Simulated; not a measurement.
# Mn2Rh4, a composed functional: a self-consistent calculation at fixed positions

Program: an electronic-structure code (development build), plane waves with its own PAW datasets. The cell is a known structure type with other elements put in, at an estimated volume. It was generated, and needn't be a real material.

## Input

Lengths are in Å, energies in eV and positions fractional. Keys for the starting density, mixing and convergence are left out.

```yaml
crystal:
  lattice:
    - [0.0, 3.329685, 3.329685]
    - [3.329685, 0.0, 3.329685]
    - [3.329685, 3.329685, 0.0]
  atoms:
    - { symbol: Mn, position: [0.0, 0.0, 0.0] }
    - { symbol: Mn, position: [0.25, 0.25, 0.25] }
    - { symbol: Rh, position: [0.625, 0.625, 0.625] }
    - { symbol: Rh, position: [0.125, 0.625, 0.625] }
    - { symbol: Rh, position: [0.625, 0.625, 0.125] }
    - { symbol: Rh, position: [0.625, 0.125, 0.625] }
kpoints:
  mp_grid: { grid: [5, 5, 5], shift: [0.0, 0.0, 0.0] }
magnetization:
  spin_polarized: false
scf:
  occupations: { method: fermi_dirac }
  lower_state_search: "off"
hamiltonian:
  pseudopotentials: { kind: paw }
  xc: { exchange: r2scan, correlation: pbe }
basis:
  ecutwfc: 500
```

## Result

- Free energy: -33459.6203 eV per cell, -5576.6034 eV per atom (its zero depends on the PAW datasets)
- Energy extrapolated to zero smearing: -33459.4781 eV per cell
- Valence electrons: 98
- k-points at the start of the run: 10
- Spin: not polarised

Electrons near each atom are the smooth valence density's integral over a sphere (radii in Å: Mn 1.40, Rh 1.40). The spheres may overlap, only waves up to 11 Å⁻¹ are summed, and the values aren't ionic charges.

| Atom | Electrons |
|---|---|
| Mn 1 | 14.53 |
| Mn 2 | 14.53 |
| Rh 3 | 17.26 |
| Rh 4 | 17.26 |
| Rh 5 | 17.26 |
| Rh 6 | 17.26 |

Long-wave Fourier components of the smooth valence density, as its integral over the cell times exp(-iG·r), in electrons:

| h k l | d, Å | Re | Im |
|---|---|---|---|
| 0 0 1 | 3.845 | -6.08 | 6.08 |
| 0 1 0 | 3.845 | -6.08 | 6.08 |
| 1 0 0 | 3.845 | -6.08 | 6.08 |
| 1 1 1 | 3.845 | -6.08 | -6.08 |
| 0 1 -1 | 2.354 | 17.3 | 0.00 |
| 1 0 -1 | 2.354 | 17.3 | 0.00 |
| 1 1 2 | 2.354 | 17.3 | 0.00 |
| 1 -1 0 | 2.354 | 17.3 | 0.00 |
| 1 2 1 | 2.354 | 17.3 | 0.00 |
| 2 1 1 | 2.354 | 17.3 | 0.00 |
| 0 1 2 | 2.008 | 17.0 | 17.0 |
| 0 2 1 | 2.008 | 17.0 | 17.0 |
| 1 0 2 | 2.008 | 17.0 | 17.0 |
| 1 1 -1 | 2.008 | 17.0 | -17.0 |

This state isn't known to be the ground state.
